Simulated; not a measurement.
# Co4Sn4La4, PBE: a self-consistent calculation at fixed positions

Program: an electronic-structure code (development build), plane waves with its own PAW datasets. The cell is a known structure type with other elements put in, then strained and with its atoms displaced. It was generated, and needn't be a real material.

## Input

Lengths are in Å, energies in eV and positions fractional. Keys for the starting density, mixing and convergence are left out.

```yaml
crystal:
  lattice:
    - [7.433176, -0.055169, -0.097991]
    - [-0.035047, 4.732485, -0.128303]
    - [-0.102345, -0.210941, 7.945538]
  atoms:
    - { symbol: Co, position: [0.169153, 0.218893, 0.580994] }
    - { symbol: Co, position: [0.347105, 0.733908, 0.064346] }
    - { symbol: Co, position: [0.633623, 0.224484, 0.920904] }
    - { symbol: Co, position: [0.773488, 0.739585, 0.399308] }
    - { symbol: Sn, position: [0.829816, 0.239075, 0.568044] }
    - { symbol: Sn, position: [0.68789, 0.755927, 0.111231] }
    - { symbol: Sn, position: [0.298792, 0.192884, 0.881294] }
    - { symbol: Sn, position: [0.172064, 0.749072, 0.419221] }
    - { symbol: La, position: [0.98869, 0.280817, 0.193418] }
    - { symbol: La, position: [0.455382, 0.765605, 0.703064] }
    - { symbol: La, position: [0.52449, 0.276375, 0.298915] }
    - { symbol: La, position: [0.003939, 0.760924, 0.777887] }
kpoints:
  mp_grid: { grid: [3, 4, 3], shift: [0.0, 0.5, 0.0] }
magnetization:
  spin_polarized: true
scf:
  occupations: { method: fermi_dirac }
hamiltonian:
  pseudopotentials: { kind: paw }
  xc: pbe
basis:
  ecutwfc: 420
```

## Result

- Free energy: -69603.8495 eV per cell, -5800.3208 eV per atom (its zero depends on the PAW datasets)
- Energy extrapolated to zero smearing: -69603.6275 eV per cell
- Valence electrons: 168
- k-points at the start of the run: 18
- Spin: collinear
- Total spin moment of the cell: about 1.4 μB

Electrons near each atom are the smooth valence density's integral over a sphere (radii in Å: Co 1.39, Sn 1.40, La 1.40). The spheres may overlap, only waves up to 11 Å⁻¹ are summed, and the values aren't ionic charges. The spin moments are the program's own, from other spheres that don't overlap.

| Atom | Electrons | Spin moment, μB |
|---|---|---|
| Co 1 | 16.72 | -0.16 |
| Co 2 | 16.39 | 0.99 |
| Co 3 | 16.39 | 1.08 |
| Co 4 | 16.65 | -0.29 |
| Sn 5 | 12.45 | 0.00 |
| Sn 6 | 12.55 | 0.00 |
| Sn 7 | 12.60 | 0.00 |
| Sn 8 | 12.42 | 0.01 |
| La 9 | 8.24 | -0.01 |
| La 10 | 8.36 | -0.02 |
| La 11 | 8.30 | -0.01 |
| La 12 | 8.29 | -0.01 |

Long-wave Fourier components of the smooth valence density, as its integral over the cell times exp(-iG·r), in electrons:

| h k l | d, Å | Re | Im |
|---|---|---|---|
| 0 0 1 | 7.935 | -2.40 | -0.31 |
| 1 0 0 | 7.431 | -5.98 | -0.48 |
| 1 0 -1 | 5.497 | -47.4 | -3.46 |
| 1 0 1 | 5.353 | -18.5 | -0.30 |
| 0 1 0 | 4.727 | 6.45 | 1.29 |
| 0 1 -1 | 4.161 | -25.6 | -7.73 |
| 1 -1 0 | 4.017 | 0.92 | 1.02 |
| 0 1 1 | 3.968 | 28.0 | 10.7 |
| 0 0 2 | 3.967 | 23.7 | 2.46 |
| 1 1 0 | 3.960 | -2.42 | -7.58 |
| 2 0 0 | 3.715 | -31.5 | -7.96 |
| 1 1 -1 | 3.630 | 10.0 | 4.41 |
| 1 -1 1 | 3.630 | -9.56 | -3.81 |
| 1 -1 -1 | 3.540 | -21.0 | 2.41 |

This state isn't known to be the ground state.
